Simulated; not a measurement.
# F2Si2Hf2S6, a composed functional: a self-consistent calculation at fixed positions

Program: an electronic-structure code (development build), plane waves with its own PAW datasets. The cell is a known structure type with other elements put in, then strained and with its atoms displaced. It was generated, and needn't be a real material.

## Input

Lengths are in Å, energies in eV and positions fractional. Keys for the starting density, mixing and convergence are left out.

```yaml
crystal:
  lattice:
    - [3.564552, 0.014359, 0.094732]
    - [1.755213, -6.624748, -0.046426]
    - [-0.248897, -0.130751, -9.080192]
  atoms:
    - { symbol: F, position: [0.738991, 0.513562, 0.749458] }
    - { symbol: F, position: [0.246126, 0.4898, 0.252583] }
    - { symbol: Si, position: [0.472242, 0.080875, 0.756343] }
    - { symbol: Si, position: [0.557225, 0.922627, 0.251401] }
    - { symbol: Hf, position: [0.978639, 0.994743, 0.998789] }
    - { symbol: Hf, position: [0.004997, 0.993759, 0.502039] }
    - { symbol: S, position: [0.074648, 0.874033, 0.755701] }
    - { symbol: S, position: [0.928926, 0.12439, 0.246128] }
    - { symbol: S, position: [0.390983, 0.258436, 0.955599] }
    - { symbol: S, position: [0.621933, 0.766737, 0.453834] }
    - { symbol: S, position: [0.621487, 0.753719, 0.042506] }
    - { symbol: S, position: [0.360044, 0.252281, 0.550943] }
kpoints:
  mp_grid: { grid: [5, 3, 2], shift: [0.5, 0.5, 0.0] }
magnetization:
  spin_polarized: false
scf:
  occupations: { method: fermi_dirac, width: 0.0979 }
  lower_state_search: "off"
hamiltonian:
  pseudopotentials: { kind: paw }
  xc: { exchange: r2scan, correlation: pbe }
basis:
  ecutwfc: 500
```

## Result

- Free energy: -39798.6490 eV per cell, -3316.5541 eV per atom (its zero depends on the PAW datasets)
- Energy extrapolated to zero smearing: -39798.5766 eV per cell
- Valence electrons: 110
- k-points at the start of the run: 16
- Spin: not polarised

Electrons near each atom are the smooth valence density's integral over a sphere (radii in Å: F 0.96, Si 1.40, Hf 1.40, S 1.32). The spheres may overlap, only waves up to 11 Å⁻¹ are summed, and the values aren't ionic charges.

| Atom | Electrons |
|---|---|
| F 1 | 6.63 |
| F 2 | 6.63 |
| Si 3 | 3.96 |
| Si 4 | 4.04 |
| Hf 5 | 24.47 |
| Hf 6 | 24.43 |
| S 7 | 5.69 |
| S 8 | 5.67 |
| S 9 | 5.49 |
| S 10 | 5.69 |
| S 11 | 5.55 |
| S 12 | 5.51 |

Long-wave Fourier components of the smooth valence density, as its integral over the cell times exp(-iG·r), in electrons:

| h k l | d, Å | Re | Im |
|---|---|---|---|
| 0 0 1 | 9.068 | 0.41 | 0.74 |
| 0 1 0 | 6.630 | 45.6 | 1.76 |
| 0 1 1 | 5.425 | 0.14 | 0.03 |
| 0 1 -1 | 5.281 | -0.33 | -0.32 |
| 0 0 2 | 4.534 | 31.0 | 0.14 |
| 0 1 2 | 3.793 | 43.9 | 1.37 |
| 0 1 -2 | 3.694 | 44.8 | 1.45 |
| 1 0 0 | 3.445 | 31.0 | 2.09 |
| 1 1 0 | 3.433 | 30.9 | 3.91 |
| 0 2 0 | 3.315 | 38.6 | 3.65 |
| 1 0 -1 | 3.286 | 5.55 | 3.82 |
| 1 1 -1 | 3.259 | -6.29 | 2.36 |
| 1 1 1 | 3.164 | 7.32 | 3.97 |
| 1 0 1 | 3.159 | -6.55 | 3.11 |

This state isn't known to be the ground state.
